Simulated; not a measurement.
# Co4Sn4Dy5, r2SCAN: a self-consistent calculation at fixed positions

Program: an electronic-structure code (development build), plane waves with its own PAW datasets. The system is an isolated atom, molecule or cluster in a periodic box.

## Input

Lengths are in Å, energies in eV and positions fractional. Keys for the starting density, mixing and convergence are left out.

```yaml
crystal:
  lattice:
    - [13.260214, 0.0, 0.0]
    - [0.0, 12.064481, 0.0]
    - [0.0, 0.0, 12.209225]
  atoms:
    - { symbol: Co, position: [0.541709503, 0.50801352, 0.519767792] }
    - { symbol: Sn, position: [0.538150639, 0.317929049, 0.506091665] }
    - { symbol: Dy, position: [0.637551637, 0.428494665, 0.704313758] }
    - { symbol: Sn, position: [0.727749516, 0.503428478, 0.496029764] }
    - { symbol: Sn, position: [0.43558111, 0.523676465, 0.671337749] }
    - { symbol: Co, position: [0.421348709, 0.327802787, 0.665496736] }
    - { symbol: Dy, position: [0.619450181, 0.3946689, 0.295686242] }
    - { symbol: Co, position: [0.711431876, 0.299233735, 0.494317579] }
    - { symbol: Dy, position: [0.34728409, 0.416073437, 0.478276904] }
    - { symbol: Dy, position: [0.672797192, 0.672532521, 0.35528002] }
    - { symbol: Sn, position: [0.458050019, 0.616308443, 0.326210819] }
    - { symbol: Dy, position: [0.375700015, 0.700766265, 0.538405706] }
    - { symbol: Co, position: [0.272250484, 0.641640496, 0.336541169] }
kpoints:
  mp_grid: { grid: [1, 1, 1], shift: [0.0, 0.0, 0.0] }
magnetization:
  spin_polarized: false
scf:
  occupations: { method: fermi_dirac }
hamiltonian:
  pseudopotentials: { kind: paw }
  xc: r2scan
basis:
  ecutwfc: 500
```

## Result

- Free energy: -97731.7392 eV per cell, -7517.8261 eV per atom (its zero depends on the PAW datasets)
- Energy extrapolated to zero smearing: -97730.7042 eV per cell
- Valence electrons: 224
- k-points at the start of the run: 1
- Spin: not polarised

Electrons near each atom are the smooth valence density's integral over a sphere (radii in Å: Co 1.39, Sn 1.40, Dy 1.40). The spheres may overlap, only waves up to 11 Å⁻¹ are summed, and the values aren't ionic charges.

| Atom | Electrons |
|---|---|
| Co 1 | 17.09 |
| Sn 2 | 12.72 |
| Dy 3 | 17.93 |
| Sn 4 | 12.53 |
| Sn 5 | 12.64 |
| Co 6 | 16.55 |
| Dy 7 | 17.84 |
| Co 8 | 16.54 |
| Dy 9 | 17.93 |
| Dy 10 | 17.89 |
| Sn 11 | 12.36 |
| Dy 12 | 17.89 |
| Co 13 | 16.21 |

Long-wave Fourier components of the smooth valence density, as its integral over the cell times exp(-iG·r), in electrons:

| h k l | d, Å | Re | Im |
|---|---|---|---|
| 1 0 0 | 13.260 | -139 | 19.2 |
| 0 0 1 | 12.209 | -151 | -11.5 |
| 0 1 0 | 12.065 | -147 | -12.3 |
| 1 0 1 | 8.982 | 97.6 | -15.6 |
| 1 0 -1 | 8.982 | 83.2 | -4.71 |
| 1 1 0 | 8.924 | 123 | -1.18 |
| 1 -1 0 | 8.924 | 62.1 | -28.8 |
| 0 1 1 | 8.582 | 129 | 13.4 |
| 0 1 -1 | 8.582 | 61.8 | 6.46 |
| 1 1 1 | 7.205 | -96.6 | -0.32 |
| 1 1 -1 | 7.205 | -62.2 | -1.18 |
| 1 -1 1 | 7.205 | -18.7 | 24.7 |
| 1 -1 -1 | 7.205 | -55.3 | 4.05 |
| 2 0 0 | 6.630 | -5.21 | -6.67 |

This state isn't known to be the ground state.
